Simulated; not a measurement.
# Mn2Sb2, a composed functional: a self-consistent calculation at fixed positions

Program: an electronic-structure code (development build), plane waves with its own PAW datasets. The cell is strained, with displaced atoms. It was generated, and needn't be a real material.

## Input

Lengths are in Å, energies in eV and positions fractional. Keys for the starting density, mixing and convergence are left out.

```yaml
crystal:
  lattice:
    - [2.134477, 3.582821, 0.004028]
    - [-2.094981, 3.560018, -0.006764]
    - [0.015151, -0.002217, 5.659982]
  atoms:
    - { symbol: Mn, position: [0.998184, 0.023924, 0.992015] }
    - { symbol: Mn, position: [0.002494, 0.994972, 0.472788] }
    - { symbol: Sb, position: [0.375155, 0.322519, 0.262713] }
    - { symbol: Sb, position: [0.663325, 0.636838, 0.741734] }
kpoints:
  mp_grid: { grid: [5, 5, 3], shift: [0.5, 0.5, 0.5] }
magnetization:
  spin_polarized: false
scf:
  occupations: { method: gaussian, width: 0.0735 }
  lower_state_search: "off"
hamiltonian:
  pseudopotentials: { kind: paw }
  xc: { exchange: pbe, correlation: lyp }
basis:
  ecutwfc: 420
```

## Result

- Free energy: -20757.8396 eV per cell, -5189.4599 eV per atom (its zero depends on the PAW datasets)
- Energy extrapolated to zero smearing: -20757.8233 eV per cell
- Valence electrons: 60
- k-points at the start of the run: 38
- Spin: not polarised

Electrons near each atom are the smooth valence density's integral over a sphere (radii in Å: Mn 1.40, Sb 1.40). The spheres may overlap, only waves up to 11 Å⁻¹ are summed, and the values aren't ionic charges.

| Atom | Electrons |
|---|---|
| Mn 1 | 14.33 |
| Mn 2 | 14.44 |
| Sb 3 | 13.17 |
| Sb 4 | 13.12 |

Long-wave Fourier components of the smooth valence density, as its integral over the cell times exp(-iG·r), in electrons:

| h k l | d, Å | Re | Im |
|---|---|---|---|
| 0 0 1 | 5.660 | -1.49 | -1.59 |
| 1 0 0 | 3.657 | 10.6 | 1.50 |
| 0 1 0 | 3.622 | 11.8 | -2.83 |
| 1 1 0 | 3.571 | 16.4 | -1.45 |
| 1 0 1 | 3.077 | -13.2 | 0.82 |
| 1 0 -1 | 3.066 | 14.9 | 0.00 |
| 0 1 -1 | 3.058 | 15.3 | 1.58 |
| 0 1 1 | 3.044 | -14.0 | -4.82 |
| 1 1 -1 | 3.021 | -16.6 | -0.71 |
| 1 1 1 | 3.019 | 17.4 | -3.04 |
| 0 0 2 | 2.830 | 2.66 | 4.89 |
| 1 0 2 | 2.243 | 25.6 | 2.23 |
| 0 1 -2 | 2.235 | 21.7 | -3.74 |
| 1 0 -2 | 2.234 | 22.8 | -4.27 |

This state isn't known to be the ground state.
